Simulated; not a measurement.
# Ni2As2La, PBE: a self-consistent calculation at fixed positions

Program: an electronic-structure code (development build), plane waves with its own PAW datasets. The cell is a known structure type with other elements put in, at an estimated volume. It was generated, and needn't be a real material.

## Input

Lengths are in Å, energies in eV and positions fractional. Keys for the starting density, mixing and convergence are left out.

```yaml
crystal:
  lattice:
    - [0.0, 3.998941, 0.0]
    - [3.998941, 0.0, 0.0]
    - [1.999471, 1.999471, -4.869232]
  atoms:
    - { symbol: Ni, position: [0.75, 0.25, 0.5] }
    - { symbol: Ni, position: [0.25, 0.75, 0.5] }
    - { symbol: As, position: [0.375, 0.375, 0.25] }
    - { symbol: As, position: [0.625, 0.625, 0.75] }
    - { symbol: La, position: [0.0, 0.0, 0.0] }
kpoints:
  mp_grid: { grid: [5, 5, 4], shift: [0.0, 0.0, 0.0] }
magnetization:
  spin_polarized: false
scf:
  occupations: { method: fermi_dirac }
  lower_state_search: "off"
hamiltonian:
  pseudopotentials: { kind: paw }
  xc: pbe
basis:
  ecutwfc: 420
```

## Result

- Free energy: -27645.5067 eV per cell, -5529.1013 eV per atom (its zero depends on the PAW datasets)
- Energy extrapolated to zero smearing: -27645.4689 eV per cell
- Valence electrons: 77
- k-points at the start of the run: 33
- Spin: not polarised

Electrons near each atom are the smooth valence density's integral over a sphere (radii in Å: Ni 1.38, As 1.40, La 1.40). The spheres may overlap, only waves up to 11 Å⁻¹ are summed, and the values aren't ionic charges.

| Atom | Electrons |
|---|---|
| Ni 1 | 17.99 |
| Ni 2 | 17.99 |
| As 3 | 14.55 |
| As 4 | 14.55 |
| La 5 | 8.40 |

Long-wave Fourier components of the smooth valence density, as its integral over the cell times exp(-iG·r), in electrons:

| h k l | d, Å | Re | Im |
|---|---|---|---|
| 0 0 1 | 4.869 | -24.9 | 0.00 |
| 0 1 1 | 3.699 | -10.5 | 0.00 |
| 1 0 1 | 3.699 | -10.5 | 0.00 |
| 0 1 0 | 3.699 | -10.5 | 0.00 |
| 1 0 0 | 3.699 | -10.5 | 0.00 |
| 1 1 1 | 2.828 | -3.66 | 0.00 |
| 1 -1 0 | 2.828 | -3.66 | 0.00 |
| 0 1 2 | 2.520 | 15.3 | 0.00 |
| 1 0 2 | 2.520 | 15.3 | 0.00 |
| 0 1 -1 | 2.520 | 15.3 | 0.00 |
| 1 0 -1 | 2.520 | 15.3 | 0.00 |
| 1 1 0 | 2.445 | 26.9 | 0.00 |
| 1 1 2 | 2.445 | 26.9 | 0.00 |
| 1 -1 1 | 2.445 | 26.9 | 0.00 |

This state isn't known to be the ground state.
